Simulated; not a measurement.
# Gd4Zn2As4, a composed functional: a self-consistent calculation at fixed positions

Program: an electronic-structure code (development build), plane waves with its own PAW datasets. The cell is a known structure type with other elements put in, at an estimated volume. It was generated, and needn't be a real material.

## Input

Lengths are in Å, energies in eV and positions fractional. Keys for the starting density, mixing and convergence are left out.

```yaml
crystal:
  lattice:
    - [4.15332, 0.0, 0.0]
    - [2.07666, -7.916033, 0.0]
    - [0.0, 0.0, -7.258194]
  atoms:
    - { symbol: Gd, position: [0.70535, 0.5893, 0.53265] }
    - { symbol: Gd, position: [0.29465, 0.4107, 0.03265] }
    - { symbol: Gd, position: [0.53542, 0.92916, 0.20223] }
    - { symbol: Gd, position: [0.46458, 0.07084, 0.70223] }
    - { symbol: Zn, position: [0.90593, 0.18814, 0.35003] }
    - { symbol: Zn, position: [0.09407, 0.81186, 0.85003] }
    - { symbol: As, position: [0.93936, 0.12128, 0.9999] }
    - { symbol: As, position: [0.06064, 0.87872, 0.4999] }
    - { symbol: As, position: [0.66727, 0.66546, 0.9285] }
    - { symbol: As, position: [0.33273, 0.33454, 0.4285] }
kpoints:
  mp_grid: { grid: [5, 3, 3], shift: [0.0, 0.5, 0.5] }
magnetization:
  spin_polarized: false
scf:
  occupations: { method: cold, width: 0.1021 }
  lower_state_search: "off"
hamiltonian:
  pseudopotentials: { kind: paw }
  xc: { exchange: { rpbe: 0.61, slater: 0.39 }, correlation: pbe }
basis:
  ecutwfc: 420
```

## Result

- Free energy: -62714.7076 eV per cell, -6271.4708 eV per atom (its zero depends on the PAW datasets)
- Energy extrapolated to zero smearing: -62714.5881 eV per cell
- Valence electrons: 156
- k-points at the start of the run: 16
- Spin: not polarised

Electrons near each atom are the smooth valence density's integral over a sphere (radii in Å: Gd 1.40, Zn 1.40, As 1.40). The spheres may overlap, only waves up to 11 Å⁻¹ are summed, and the values aren't ionic charges.

| Atom | Electrons |
|---|---|
| Gd 1 | 15.83 |
| Gd 2 | 15.83 |
| Gd 3 | 15.90 |
| Gd 4 | 15.90 |
| Zn 5 | 11.43 |
| Zn 6 | 11.43 |
| As 7 | 14.18 |
| As 8 | 14.18 |
| As 9 | 14.24 |
| As 10 | 14.24 |

Long-wave Fourier components of the smooth valence density, as its integral over the cell times exp(-iG·r), in electrons:

| h k l | d, Å | Re | Im |
|---|---|---|---|
| 0 1 0 | 7.916 | 16.5 | 0.00 |
| 0 1 1 | 5.350 | -16.6 | 2.09 |
| 0 1 -1 | 5.350 | 16.6 | 2.09 |
| 1 0 0 | 4.017 | -6.18 | 0.00 |
| 1 1 0 | 4.017 | -6.18 | 0.00 |
| 0 2 0 | 3.958 | 3.27 | 0.00 |
| 0 0 2 | 3.629 | 33.3 | 11.8 |
| 1 0 1 | 3.515 | 0.12 | -1.10 |
| 1 0 -1 | 3.515 | -0.12 | -1.10 |
| 1 1 1 | 3.515 | -0.12 | 1.10 |
| 1 1 -1 | 3.515 | 0.12 | 1.10 |
| 0 2 1 | 3.475 | 20.1 | -5.77 |
| 0 2 -1 | 3.475 | -20.1 | -5.77 |
| 0 1 2 | 3.299 | -27.9 | -6.04 |

This state isn't known to be the ground state.
